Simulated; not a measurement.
# Pt2Lu2Ge2, r2SCAN0: a self-consistent calculation at fixed positions

Program: an electronic-structure code (development build), plane waves with its own PAW datasets. The cell is a known structure type with other elements put in, at an estimated volume. It was generated, and needn't be a real material.

## Input

Lengths are in Å, energies in eV and positions fractional. Keys for the starting density, mixing and convergence are left out.

```yaml
crystal:
  lattice:
    - [-2.143075, 3.55691, 3.720617]
    - [4.286151, 0.0, 0.0]
    - [2.143075, 3.55691, -3.720617]
  atoms:
    - { symbol: Pt, position: [0.0357, 0.314, 0.4077] }
    - { symbol: Pt, position: [0.5923, 0.314, 0.9643] }
    - { symbol: Lu, position: [0.186, 0.686, 0.814] }
    - { symbol: Lu, position: [0.625, 0.625, 0.375] }
    - { symbol: Ge, position: [0.19, 0.984, 0.222] }
    - { symbol: Ge, position: [0.778, 0.984, 0.81] }
kpoints:
  mp_grid: { grid: [2, 3, 2], shift: [0, 0, 0] }
magnetization:
  spin_polarized: false
scf:
  occupations: { method: fermi_dirac }
hamiltonian:
  pseudopotentials: { kind: paw }
  xc: r2scan0
basis:
  ecutwfc: 500
```

## Result

The hybrid ran on the mesh above. Its free energy and density were then corrected to a 4×5×4 mesh, by adding the change that an r2SCAN run showed between the two meshes.

- Free energy: -63156.0404 eV per cell, -10526.0067 eV per atom (its zero depends on the PAW datasets)
- Valence electrons: 114
- k-points at the start of the run: 6
- Spin: not polarised

Electrons near each atom are the smooth valence density's integral over a sphere (radii in Å: Pt 1.40, Lu 1.40, Ge 1.40). The spheres may overlap, only waves up to 11 Å⁻¹ are summed, and the values aren't ionic charges.

| Atom | Electrons |
|---|---|
| Pt 1 | 17.29 |
| Pt 2 | 17.29 |
| Lu 3 | 22.81 |
| Lu 4 | 22.83 |
| Ge 5 | 13.28 |
| Ge 6 | 13.28 |

Long-wave Fourier components of the smooth valence density, as its integral over the cell times exp(-iG·r), in electrons:

| h k l | d, Å | Re | Im |
|---|---|---|---|
| 1 0 0 | 5.142 | 1.91 | 0.99 |
| 0 0 1 | 5.142 | 1.91 | -0.99 |
| 1 0 -1 | 3.721 | -10.1 | -9.99 |
| 0 1 0 | 3.714 | -9.68 | 9.46 |
| 1 -1 -1 | 3.714 | -9.68 | 9.47 |
| 0 1 1 | 3.671 | 1.39 | 0.02 |
| 1 -1 0 | 3.671 | 1.39 | -0.02 |
| 1 0 1 | 3.557 | -4.11 | 0.00 |
| 0 1 -1 | 2.613 | 17.9 | -5.79 |
| 1 1 0 | 2.613 | 17.9 | -5.79 |
| 1 -1 -2 | 2.613 | 18.0 | -5.77 |
| 2 -1 -1 | 2.613 | 18.0 | -5.77 |
| 2 0 0 | 2.571 | -13.5 | -42.2 |
| 0 0 2 | 2.571 | -13.5 | 42.2 |

This state isn't known to be the ground state.
